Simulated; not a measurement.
# IrMn3N, PBEsol with spin-orbit coupling: a self-consistent calculation at fixed positions

Program: an electronic-structure code (development build), plane waves with its own PAW datasets. The cell matches entry 1009040 of the Crystallography Open Database, at 0.972 times its volume per atom.

## Input

Lengths are in Å, energies in eV and positions fractional. Keys for the starting density, mixing and convergence are left out.

```yaml
crystal:
  lattice:
    - [3.87567311, 0.0, 0.0]
    - [0.0, 3.87567311, 0.0]
    - [0.0, 0.0, 3.87567311]
  atoms:
    - { symbol: Ir, position: [0.0, 0.0, 0.0], spin: 1, spin_axis: [0.0, 0.0, 1.0] }
    - { symbol: Mn, position: [0.0, 0.5, 0.5], spin: -4.5, spin_axis: [0.0, 0.0, 1.0] }
    - { symbol: Mn, position: [0.5, 0.0, 0.5], spin: 4.5, spin_axis: [0.0, 0.0, 1.0] }
    - { symbol: Mn, position: [0.5, 0.5, 0.0], spin: -4.5, spin_axis: [0.0, 0.0, 1.0] }
    - { symbol: "N", position: [0.5, 0.5, 0.5] }
kpoints:
  mp_grid: { grid: [5, 5, 5], shift: [0.5, 0.5, 0.5] }
magnetization:
  noncollinear: true
  spin_orbit: true
scf:
  occupations: { method: cold, width: 0.0509 }
hamiltonian:
  pseudopotentials: { kind: paw_fr }
  xc: pbesol
basis:
  ecutwfc: 420
```

## Result

- Free energy: -23816.7908 eV per cell, -4763.3582 eV per atom (its zero depends on the PAW datasets)
- Energy extrapolated to zero smearing: -23816.7906 eV per cell
- Valence electrons: 67
- k-points at the start of the run: 27
- Spin: spinor wavefunctions
- Total spin moment of the cell: about (0.0, 0.0, -2.6) μB

Electrons near each atom are the smooth valence density's integral over a sphere (radii in Å: Ir 1.40, Mn 1.40, N 1.02). The spheres may overlap, only waves up to 11 Å⁻¹ are summed, and the values aren't ionic charges. The spin moments are the program's own, under a smooth weight round each atom that overlaps its neighbours', so an atom can show some of a neighbour's spin and they needn't add up to the total.

| Atom | Electrons | Spin moment (x, y, z), μB |
|---|---|---|
| Ir 1 | 15.94 | 0.00, 0.00, -0.08 |
| Mn 2 | 15.08 | 0.00, 0.00, -2.36 |
| Mn 3 | 15.07 | 0.00, 0.00, 2.41 |
| Mn 4 | 15.08 | 0.00, 0.00, -2.37 |
| N 5 | 5.21 | 0.00, 0.00, -0.21 |

Long-wave Fourier components of the smooth valence density, as its integral over the cell times exp(-iG·r), in electrons:

| h k l | d, Å | Re | Im |
|---|---|---|---|
| 0 0 1 | 3.876 | -3.49 | 0.00 |
| 0 1 0 | 3.876 | -3.53 | 0.00 |
| 1 0 0 | 3.876 | -3.49 | 0.00 |
| 0 1 1 | 2.740 | 2.28 | 0.00 |
| 0 1 -1 | 2.740 | 2.28 | 0.00 |
| 1 0 1 | 2.740 | 2.27 | 0.00 |
| 1 0 -1 | 2.740 | 2.27 | 0.00 |
| 1 1 0 | 2.740 | 2.28 | 0.00 |
| 1 -1 0 | 2.740 | 2.28 | 0.00 |
| 1 1 1 | 2.238 | 29.2 | 0.00 |
| 1 1 -1 | 2.238 | 29.2 | 0.00 |
| 1 -1 1 | 2.238 | 29.2 | 0.00 |
| 1 -1 -1 | 2.238 | 29.2 | 0.00 |
| 0 0 2 | 1.938 | 28.9 | 0.00 |

A later search on this cell and these settings reached a lower state, so the state above isn't the ground state.
